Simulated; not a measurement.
# PRh2, PBE: a self-consistent calculation at fixed positions

Program: an electronic-structure code (development build), plane waves with its own PAW datasets. The cell matches entry 1539071 of the Crystallography Open Database, at 1.008 times its volume per atom.

## Input

Lengths are in Å, energies in eV and positions fractional. Keys for the starting density, mixing and convergence are left out.

```yaml
crystal:
  lattice:
    - [0.0, 2.756211, 2.756211]
    - [2.756211, 0.0, 2.756211]
    - [2.756211, 2.756211, 0.0]
  atoms:
    - { symbol: P, position: [0.0, 0.0, 0.0] }
    - { symbol: Rh, position: [0.25, 0.25, 0.25] }
    - { symbol: Rh, position: [0.75, 0.75, 0.75] }
kpoints:
  mp_grid: { grid: [6, 6, 6], shift: [0.0, 0.0, 0.0] }
magnetization:
  spin_polarized: false
scf:
  occupations: { method: fermi_dirac }
  lower_state_search: "off"
hamiltonian:
  pseudopotentials: { kind: paw }
  xc: pbe
basis:
  ecutwfc: 420
```

## Result

- Free energy: -13563.7631 eV per cell, -4521.2544 eV per atom (its zero depends on the PAW datasets)
- Energy extrapolated to zero smearing: -13563.7453 eV per cell
- Valence electrons: 39
- k-points at the start of the run: 16
- Spin: not polarised

Electrons near each atom are the smooth valence density's integral over a sphere (radii in Å: P 1.39, Rh 1.40). The spheres may overlap, only waves up to 11 Å⁻¹ are summed, and the values aren't ionic charges.

| Atom | Electrons |
|---|---|
| P 1 | 5.47 |
| Rh 2 | 16.62 |
| Rh 3 | 16.62 |

Long-wave Fourier components of the smooth valence density, as its integral over the cell times exp(-iG·r), in electrons:

| h k l | d, Å | Re | Im |
|---|---|---|---|
| 1 1 1 | 3.183 | 1.94 | 0.00 |
| 0 0 1 | 3.183 | 1.94 | 0.00 |
| 0 1 0 | 3.183 | 1.94 | 0.00 |
| 1 0 0 | 3.183 | 1.94 | 0.00 |
| 0 1 1 | 2.756 | -18.4 | 0.00 |
| 1 0 1 | 2.756 | -18.4 | 0.00 |
| 1 1 0 | 2.756 | -18.4 | 0.00 |
| 0 1 -1 | 1.949 | 13.0 | 0.00 |
| 1 0 -1 | 1.949 | 13.0 | 0.00 |
| 1 1 2 | 1.949 | 13.0 | 0.00 |
| 1 2 1 | 1.949 | 13.0 | 0.00 |
| 1 -1 0 | 1.949 | 13.0 | 0.00 |
| 2 1 1 | 1.949 | 13.0 | 0.00 |
| 0 1 2 | 1.662 | -0.17 | 0.00 |

This state isn't known to be the ground state.
